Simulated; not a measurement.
# Ni3Se2, a composed functional: a self-consistent calculation at fixed positions

Program: an electronic-structure code (development build), plane waves with its own PAW datasets. The cell is a known structure type with other elements put in, at an estimated volume. It was generated, and needn't be a real material.

## Input

Lengths are in Å, energies in eV and positions fractional. Keys for the starting density, mixing and convergence are left out.

```yaml
crystal:
  lattice:
    - [4.20985325, 0.0, 0.0]
    - [-0.0220423, 4.2097914, 0.0]
    - [-0.0220423, -0.02215702, 4.20973953]
  atoms:
    - { symbol: Ni, position: [0.5, 0.25, 0.75] }
    - { symbol: Ni, position: [0.75, 0.5, 0.25] }
    - { symbol: Ni, position: [0.25, 0.75, 0.5] }
    - { symbol: Se, position: [0.25, 0.25, 0.25] }
    - { symbol: Se, position: [0.75, 0.75, 0.75] }
kpoints:
  mp_grid: { grid: [3, 3, 3], shift: [0, 0, 0] }
magnetization:
  spin_polarized: false
scf:
  occupations: { method: fermi_dirac }
hamiltonian:
  pseudopotentials: { kind: paw }
  xc:
    exchange: pbe
    correlation: pbe
    exx: { coeff: 0.118, omega: 0.232 }
basis:
  ecutwfc: 420
```

## Result

The hybrid ran on the mesh above. Its free energy and density were then corrected to a 4×4×4 mesh, by adding the change that a PBE run showed between the two meshes.

- Free energy: -28457.0722 eV per cell, -5691.4144 eV per atom (its zero depends on the PAW datasets)
- Valence electrons: 86
- k-points at the start of the run: 6
- Spin: not polarised

Electrons near each atom are the smooth valence density's integral over a sphere (radii in Å: Ni 1.38, Se 1.40). The spheres may overlap, only waves up to 11 Å⁻¹ are summed, and the values aren't ionic charges.

| Atom | Electrons |
|---|---|
| Ni 1 | 18.10 |
| Ni 2 | 18.10 |
| Ni 3 | 18.10 |
| Se 4 | 15.45 |
| Se 5 | 15.45 |

Long-wave Fourier components of the smooth valence density, as its integral over the cell times exp(-iG·r), in electrons:

| h k l | d, Å | Re | Im |
|---|---|---|---|
| 1 0 0 | 4.210 | -15.4 | 0.00 |
| 0 0 1 | 4.210 | -15.4 | 0.00 |
| 0 1 0 | 4.210 | -15.4 | 0.00 |
| 0 1 -1 | 2.985 | 7.96 | -27.2 |
| 1 0 -1 | 2.985 | 7.96 | 27.2 |
| 1 -1 0 | 2.985 | 7.96 | -27.2 |
| 1 0 1 | 2.969 | -7.92 | 0.00 |
| 1 1 0 | 2.969 | -7.92 | 0.00 |
| 0 1 1 | 2.969 | -7.92 | 0.00 |
| 1 1 -1 | 2.435 | 12.1 | 0.00 |
| 1 -1 1 | 2.435 | 12.1 | 0.00 |
| 1 -1 -1 | 2.435 | 12.1 | 0.00 |
| 1 1 1 | 2.418 | -36.3 | 0.00 |
| 2 0 0 | 2.105 | -27.3 | 0.00 |

This state isn't known to be the ground state.
